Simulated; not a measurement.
# Sr2F2Cl2, a composed functional: a self-consistent calculation at fixed positions

Program: an electronic-structure code (development build), plane waves with its own PAW datasets. The cell matches entry 9013892 of the Crystallography Open Database, at 1.028 times its volume per atom.

## Input

Lengths are in Å, energies in eV and positions fractional. Keys for the starting density, mixing and convergence are left out.

```yaml
crystal:
  lattice:
    - [4.164081, 0.0, 0.0]
    - [0.0, 4.164081, 0.0]
    - [0.0, 0.0, 7.022288]
  atoms:
    - { symbol: Sr, position: [0.25, 0.25, 0.2015] }
    - { symbol: Sr, position: [0.75, 0.75, 0.7985] }
    - { symbol: F, position: [0.75, 0.25, 0.0] }
    - { symbol: F, position: [0.25, 0.75, 0.0] }
    - { symbol: Cl, position: [0.25, 0.25, 0.6429] }
    - { symbol: Cl, position: [0.75, 0.75, 0.3571] }
kpoints:
  mp_grid: { grid: [4, 4, 3], shift: [0.5, 0.5, 0.5] }
magnetization:
  spin_polarized: false
scf:
  occupations: { method: fermi_dirac }
  lower_state_search: "off"
hamiltonian:
  pseudopotentials: { kind: paw }
  xc: { exchange: slater, correlation: pbe }
total_charge: -1
basis:
  ecutwfc: 420
```

## Result

- Free energy: -10427.1383 eV per cell, -1737.8564 eV per atom (its zero depends on the PAW datasets)
- Energy extrapolated to zero smearing: -10427.0944 eV per cell
- Valence electrons: 49
- k-points at the start of the run: 6
- Spin: not polarised

Electrons near each atom are the smooth valence density's integral over a sphere (radii in Å: Sr 1.40, F 0.96, Cl 1.28). The spheres may overlap, only waves up to 11 Å⁻¹ are summed, and the values aren't ionic charges.

| Atom | Electrons |
|---|---|
| Sr 1 | 8.11 |
| Sr 2 | 8.11 |
| F 3 | 6.67 |
| F 4 | 6.67 |
| Cl 5 | 6.19 |
| Cl 6 | 6.19 |

Long-wave Fourier components of the smooth valence density, as its integral over the cell times exp(-iG·r), in electrons:

| h k l | d, Å | Re | Im |
|---|---|---|---|
| 0 0 1 | 7.022 | 10.7 | 0.00 |
| 0 1 1 | 3.582 | -3.85 | 0.00 |
| 0 1 -1 | 3.582 | 3.85 | 0.00 |
| 1 0 1 | 3.582 | -3.85 | 0.00 |
| 1 0 -1 | 3.582 | 3.85 | 0.00 |
| 0 0 2 | 3.511 | 0.84 | 0.00 |
| 1 1 0 | 2.944 | -4.82 | 0.00 |
| 1 -1 0 | 2.944 | 4.82 | 0.00 |
| 1 1 1 | 2.715 | 11.5 | 0.00 |
| 1 1 -1 | 2.715 | 11.5 | 0.00 |
| 1 -1 1 | 2.715 | -11.5 | 0.00 |
| 1 -1 -1 | 2.715 | -11.5 | 0.00 |
| 0 1 2 | 2.684 | -10.3 | 0.00 |
| 0 1 -2 | 2.684 | 10.3 | 0.00 |

This state isn't known to be the ground state.
